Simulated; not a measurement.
# Ca4Au4Bi2, PBE: a self-consistent calculation at fixed positions

Program: an electronic-structure code (development build), plane waves with its own PAW datasets. The cell is a known structure type with other elements put in, at an estimated volume. It was generated, and needn't be a real material.

## Input

Lengths are in Å, energies in eV and positions fractional. Keys for the starting density, mixing and convergence are left out.

```yaml
crystal:
  lattice:
    - [8.004685, 0.0, 0.0]
    - [0.0, 8.004685, 0.0]
    - [0.0, 0.0, 3.809545]
  atoms:
    - { symbol: Ca, position: [0.1733, 0.6733, 0.5] }
    - { symbol: Ca, position: [0.3267, 0.1733, 0.5] }
    - { symbol: Ca, position: [0.8267, 0.3267, 0.5] }
    - { symbol: Ca, position: [0.6733, 0.8267, 0.5] }
    - { symbol: Au, position: [0.62284, 0.12284, 0.0] }
    - { symbol: Au, position: [0.87716, 0.62284, 0.0] }
    - { symbol: Au, position: [0.37716, 0.87716, 0.0] }
    - { symbol: Au, position: [0.12284, 0.37716, 0.0] }
    - { symbol: Bi, position: [0.0, 0.0, 0.0] }
    - { symbol: Bi, position: [0.5, 0.5, 0.0] }
kpoints:
  mp_grid: { grid: [3, 3, 5], shift: [0.0, 0.0, 0.0] }
magnetization:
  spin_polarized: false
scf:
  occupations: { method: fermi_dirac }
  lower_state_search: "off"
hamiltonian:
  pseudopotentials: { kind: paw }
  xc: pbe
basis:
  ecutwfc: 420
```

## Result

- Free energy: -84665.3553 eV per cell, -8466.5355 eV per atom (its zero depends on the PAW datasets)
- Energy extrapolated to zero smearing: -84665.2669 eV per cell
- Valence electrons: 146
- k-points at the start of the run: 9
- Spin: not polarised

Electrons near each atom are the smooth valence density's integral over a sphere (radii in Å: Ca 1.40, Au 1.40, Bi 1.40). The spheres may overlap, only waves up to 11 Å⁻¹ are summed, and the values aren't ionic charges.

| Atom | Electrons |
|---|---|
| Ca 1 | 8.49 |
| Ca 2 | 8.49 |
| Ca 3 | 8.49 |
| Ca 4 | 8.49 |
| Au 5 | 17.90 |
| Au 6 | 17.90 |
| Au 7 | 17.90 |
| Au 8 | 17.90 |
| Bi 9 | 12.84 |
| Bi 10 | 12.84 |

Long-wave Fourier components of the smooth valence density, as its integral over the cell times exp(-iG·r), in electrons:

| h k l | d, Å | Re | Im |
|---|---|---|---|
| 1 1 0 | 5.660 | -16.3 | 0.00 |
| 1 -1 0 | 5.660 | -16.3 | 0.00 |
| 0 2 0 | 4.002 | 6.34 | 0.00 |
| 2 0 0 | 4.002 | 6.34 | 0.00 |
| 0 0 1 | 3.809 | 48.8 | 0.00 |
| 1 2 0 | 3.580 | 18.8 | 0.00 |
| 1 -2 0 | 3.580 | -18.8 | 0.00 |
| 2 1 0 | 3.580 | -18.8 | 0.00 |
| 2 -1 0 | 3.580 | 18.8 | 0.00 |
| 1 1 1 | 3.160 | -3.53 | 0.00 |
| 1 1 -1 | 3.160 | -3.53 | 0.00 |
| 1 -1 1 | 3.160 | -3.53 | 0.00 |
| 1 -1 -1 | 3.160 | -3.53 | 0.00 |
| 2 2 0 | 2.830 | 21.8 | 0.00 |

This state isn't known to be the ground state.
